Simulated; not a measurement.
# Si2As2Ta2, r2SCAN: a self-consistent calculation at fixed positions

Program: an electronic-structure code (development build), plane waves with its own PAW datasets. The cell matches entry 9008349 of the Crystallography Open Database, at 1.034 times its volume per atom.

## Input

Lengths are in Å, energies in eV and positions fractional. Keys for the starting density, mixing and convergence are left out.

```yaml
crystal:
  lattice:
    - [3.537849, 0.0, 0.0]
    - [0.0, 3.537849, 0.0]
    - [0.0, 0.0, 7.944236]
  atoms:
    - { symbol: Si, position: [0.0, 0.0, 0.0] }
    - { symbol: Si, position: [0.5, 0.5, 0.0] }
    - { symbol: As, position: [0.5, 0.0, 0.609] }
    - { symbol: As, position: [0.0, 0.5, 0.391] }
    - { symbol: Ta, position: [0.5, 0.0, 0.256] }
    - { symbol: Ta, position: [0.0, 0.5, 0.744] }
kpoints:
  mp_grid: { grid: [5, 5, 3], shift: [0.5, 0.5, 0.5] }
magnetization:
  spin_polarized: false
scf:
  occupations: { method: fermi_dirac }
  lower_state_search: "off"
hamiltonian:
  pseudopotentials: { kind: paw }
  xc: r2scan
basis:
  ecutwfc: 500
```

## Result

- Free energy: -30899.1876 eV per cell, -5149.8646 eV per atom (its zero depends on the PAW datasets)
- Energy extrapolated to zero smearing: -30899.1695 eV per cell
- Valence electrons: 64
- k-points at the start of the run: 12
- Spin: not polarised

Electrons near each atom are the smooth valence density's integral over a sphere (radii in Å: Si 1.40, As 1.40, Ta 1.40). The spheres may overlap, only waves up to 11 Å⁻¹ are summed, and the values aren't ionic charges.

| Atom | Electrons |
|---|---|
| Si 1 | 3.74 |
| Si 2 | 3.74 |
| As 3 | 14.28 |
| As 4 | 14.28 |
| Ta 5 | 11.24 |
| Ta 6 | 11.24 |

Long-wave Fourier components of the smooth valence density, as its integral over the cell times exp(-iG·r), in electrons:

| h k l | d, Å | Re | Im |
|---|---|---|---|
| 0 0 1 | 7.944 | -15.9 | 0.00 |
| 0 0 2 | 3.972 | -8.56 | 0.00 |
| 0 1 1 | 3.232 | 0.00 | -0.92 |
| 0 1 -1 | 3.232 | 0.00 | 0.92 |
| 1 0 1 | 3.232 | 0.00 | 0.92 |
| 1 0 -1 | 3.232 | 0.00 | -0.92 |
| 0 0 3 | 2.648 | 11.1 | 0.00 |
| 0 1 2 | 2.642 | 0.00 | -17.3 |
| 0 1 -2 | 2.642 | 0.00 | 17.3 |
| 1 0 2 | 2.642 | 0.00 | 17.3 |
| 1 0 -2 | 2.642 | 0.00 | -17.3 |
| 1 1 0 | 2.502 | -26.8 | 0.00 |
| 1 -1 0 | 2.502 | -26.8 | 0.00 |
| 1 1 1 | 2.386 | 14.3 | 0.00 |

This state isn't known to be the ground state.
